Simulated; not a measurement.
# NiS4, PBE: a self-consistent calculation at fixed positions

Program: an electronic-structure code (development build), plane waves with its own PAW datasets. The system is an isolated atom, molecule or cluster in a periodic box.

## Input

Lengths are in Å, energies in eV and positions fractional. Keys for the starting density, mixing and convergence are left out.

```yaml
crystal:
  lattice:
    - [12.329389, 0.0, 0.0]
    - [0.0, 12.528561, 0.0]
    - [0.0, 0.0, 12.339588]
  atoms:
    - { symbol: Ni, position: [0.467180237, 0.502994499, 0.519394487] }
    - { symbol: S, position: [0.468919234, 0.385683907, 0.608409595] }
    - { symbol: S, position: [0.608085647, 0.543878453, 0.493963472] }
    - { symbol: S, position: [0.391914353, 0.614316093, 0.583554982] }
    - { symbol: S, position: [0.401898353, 0.470616861, 0.391590405] }
kpoints:
  mp_grid: { grid: [1, 1, 1], shift: [0.0, 0.0, 0.0] }
magnetization:
  spin_polarized: false
scf:
  occupations: { method: methfessel_paxton, width: 0.165 }
  lower_state_search: "off"
hamiltonian:
  pseudopotentials: { kind: paw }
  xc: pbe
basis:
  ecutwfc: 420
```

## Result

- Free energy: -9440.1235 eV per cell, -1888.0247 eV per atom (its zero depends on the PAW datasets)
- Energy extrapolated to zero smearing: -9440.0992 eV per cell
- Valence electrons: 42
- k-points at the start of the run: 1
- Spin: not polarised

Electrons near each atom are the smooth valence density's integral over a sphere (radii in Å: Ni 1.38, S 1.32). The spheres may overlap, only waves up to 11 Å⁻¹ are summed, and the values aren't ionic charges.

| Atom | Electrons |
|---|---|
| Ni 1 | 20.08 |
| S 2 | 5.52 |
| S 3 | 5.51 |
| S 4 | 5.47 |
| S 5 | 5.58 |

Long-wave Fourier components of the smooth valence density, as its integral over the cell times exp(-iG·r), in electrons:

| h k l | d, Å | Re | Im |
|---|---|---|---|
| 0 1 0 | 12.529 | -37.3 | 0.84 |
| 0 0 1 | 12.340 | -37.0 | 4.78 |
| 1 0 0 | 12.329 | -36.4 | -7.99 |
| 0 1 1 | 8.791 | 33.0 | -4.52 |
| 0 1 -1 | 8.791 | 33.3 | 1.86 |
| 1 1 0 | 8.788 | 32.6 | 6.74 |
| 1 -1 0 | 8.788 | 32.4 | 6.65 |
| 1 0 1 | 8.722 | 33.1 | 1.75 |
| 1 0 -1 | 8.722 | 31.2 | 10.9 |
| 1 1 1 | 7.158 | -29.8 | -0.60 |
| 1 1 -1 | 7.158 | -28.5 | -9.00 |
| 1 -1 1 | 7.158 | -29.1 | -3.64 |
| 1 -1 -1 | 7.158 | -28.8 | -7.98 |
| 0 2 0 | 6.264 | 26.7 | -1.43 |

This state isn't known to be the ground state.
